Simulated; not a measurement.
# Sc4Pt6Si4, r2SCAN: a self-consistent calculation at fixed positions

Program: an electronic-structure code (development build), plane waves with its own PAW datasets. The cell matches entry 1563572 of the Crystallography Open Database, at 1.001 times its volume per atom.

## Input

Lengths are in Å, energies in eV and positions fractional. Keys for the starting density, mixing and convergence are left out.

```yaml
crystal:
  lattice:
    - [6.350862, 0.0, 0.0]
    - [0.0, 8.683119, 0.0]
    - [0.0, 0.0, 4.033709]
  atoms:
    - { symbol: Sc, position: [0.391, 0.16984, 0.0] }
    - { symbol: Sc, position: [0.609, 0.83016, 0.0] }
    - { symbol: Sc, position: [0.891, 0.33016, 0.0] }
    - { symbol: Sc, position: [0.109, 0.66984, 0.0] }
    - { symbol: Pt, position: [0.19141, 0.41333, 0.5] }
    - { symbol: Pt, position: [0.80859, 0.58667, 0.5] }
    - { symbol: Pt, position: [0.69141, 0.08667, 0.5] }
    - { symbol: Pt, position: [0.30859, 0.91333, 0.5] }
    - { symbol: Pt, position: [0.0, 0.0, 0.0] }
    - { symbol: Pt, position: [0.5, 0.5, 0.0] }
    - { symbol: Si, position: [0.0753, 0.1501, 0.5] }
    - { symbol: Si, position: [0.9247, 0.8499, 0.5] }
    - { symbol: Si, position: [0.5753, 0.3499, 0.5] }
    - { symbol: Si, position: [0.4247, 0.6501, 0.5] }
kpoints:
  mp_grid: { grid: [3, 2, 5], shift: [0.5, 0.5, 0.5] }
magnetization:
  spin_polarized: false
scf:
  occupations: { method: fermi_dirac, width: 0.0604 }
  lower_state_search: "off"
hamiltonian:
  pseudopotentials: { kind: paw }
  xc: r2scan
basis:
  ecutwfc: 500
```

## Result

- Free energy: -86357.2748 eV per cell, -6168.3768 eV per atom (its zero depends on the PAW datasets)
- Energy extrapolated to zero smearing: -86357.2565 eV per cell
- Valence electrons: 168
- k-points at the start of the run: 6
- Spin: not polarised

Electrons near each atom are the smooth valence density's integral over a sphere (radii in Å: Sc 1.40, Pt 1.40, Si 1.40). The spheres may overlap, only waves up to 11 Å⁻¹ are summed, and the values aren't ionic charges.

| Atom | Electrons |
|---|---|
| Sc 1 | 9.57 |
| Sc 2 | 9.57 |
| Sc 3 | 9.57 |
| Sc 4 | 9.57 |
| Pt 5 | 17.23 |
| Pt 6 | 17.23 |
| Pt 7 | 17.23 |
| Pt 8 | 17.23 |
| Pt 9 | 17.36 |
| Pt 10 | 17.36 |
| Si 11 | 3.98 |
| Si 12 | 3.98 |
| Si 13 | 3.98 |
| Si 14 | 3.98 |

Long-wave Fourier components of the smooth valence density, as its integral over the cell times exp(-iG·r), in electrons:

| h k l | d, Å | Re | Im |
|---|---|---|---|
| 1 1 0 | 5.126 | 3.72 | 0.00 |
| 1 -1 0 | 5.126 | 3.72 | 0.00 |
| 0 2 0 | 4.342 | 33.9 | 0.00 |
| 0 0 1 | 4.034 | -3.76 | 0.00 |
| 1 2 0 | 3.584 | 23.3 | 0.00 |
| 1 -2 0 | 3.584 | -23.3 | 0.00 |
| 2 0 0 | 3.175 | -2.79 | 0.00 |
| 1 1 1 | 3.170 | 24.6 | 0.00 |
| 1 1 -1 | 3.170 | 24.6 | 0.00 |
| 1 -1 1 | 3.170 | 24.6 | 0.00 |
| 1 -1 -1 | 3.170 | 24.6 | 0.00 |
| 2 1 0 | 2.982 | 3.47 | 0.00 |
| 2 -1 0 | 2.982 | -3.47 | 0.00 |
| 0 2 1 | 2.955 | -10.3 | 0.00 |

This state isn't known to be the ground state.
